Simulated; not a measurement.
# LaNa, a composed functional: a self-consistent calculation at fixed positions

Program: an electronic-structure code (development build), plane waves with its own PAW datasets. The cell is a known structure type with other elements put in, then strained and with its atoms displaced. It was generated, and needn't be a real material.

## Input

Lengths are in Å, energies in eV and positions fractional. Keys for the starting density, mixing and convergence are left out.

```yaml
crystal:
  lattice:
    - [4.130491, -0.002317, -0.003223]
    - [-0.002317, 4.120228, -0.003503]
    - [-0.003223, -0.003503, 4.116322]
  atoms:
    - { symbol: La, position: [0.989, 0.007101, 0.065629] }
    - { symbol: Na, position: [0.519152, 0.426984, 0.48374] }
kpoints:
  mp_grid: { grid: [4, 5, 5], shift: [0.0, 0.0, 0.5] }
magnetization:
  spin_polarized: false
scf:
  occupations: { method: fermi_dirac }
  lower_state_search: "off"
hamiltonian:
  pseudopotentials: { kind: paw }
  xc: { exchange: { slater: 0.13, rpbe: 0.87 }, correlation: pbe }
basis:
  ecutwfc: 420
```

## Result

- Free energy: -7711.1876 eV per cell, -3855.5938 eV per atom (its zero depends on the PAW datasets)
- Energy extrapolated to zero smearing: -7711.1255 eV per cell
- Valence electrons: 20
- k-points at the start of the run: 51
- Spin: not polarised

Electrons near each atom are the smooth valence density's integral over a sphere (radii in Å: La 1.40, Na 1.40). The spheres may overlap, only waves up to 11 Å⁻¹ are summed, and the values aren't ionic charges.

| Atom | Electrons |
|---|---|
| La 1 | 8.17 |
| Na 2 | 8.40 |

Long-wave Fourier components of the smooth valence density, as its integral over the cell times exp(-iG·r), in electrons:

| h k l | d, Å | Re | Im |
|---|---|---|---|
| 1 0 0 | 4.130 | -1.36 | 1.31 |
| 0 1 0 | 4.120 | -0.65 | -3.55 |
| 0 0 1 | 4.116 | -1.89 | -3.15 |
| 1 -1 0 | 2.919 | 9.22 | -3.14 |
| 1 0 -1 | 2.918 | 9.70 | 0.31 |
| 1 1 0 | 2.915 | 9.93 | 2.26 |
| 0 1 -1 | 2.914 | 9.63 | 3.63 |
| 1 0 1 | 2.913 | 10.1 | -1.39 |
| 0 1 1 | 2.910 | 8.89 | 1.80 |
| 1 1 -1 | 2.382 | -3.50 | -0.33 |
| 1 -1 1 | 2.381 | -2.88 | 1.99 |
| 1 -1 -1 | 2.381 | -2.44 | 4.97 |
| 1 1 1 | 2.377 | -3.06 | -3.46 |
| 2 0 0 | 2.065 | 6.96 | -1.06 |

This state isn't known to be the ground state.
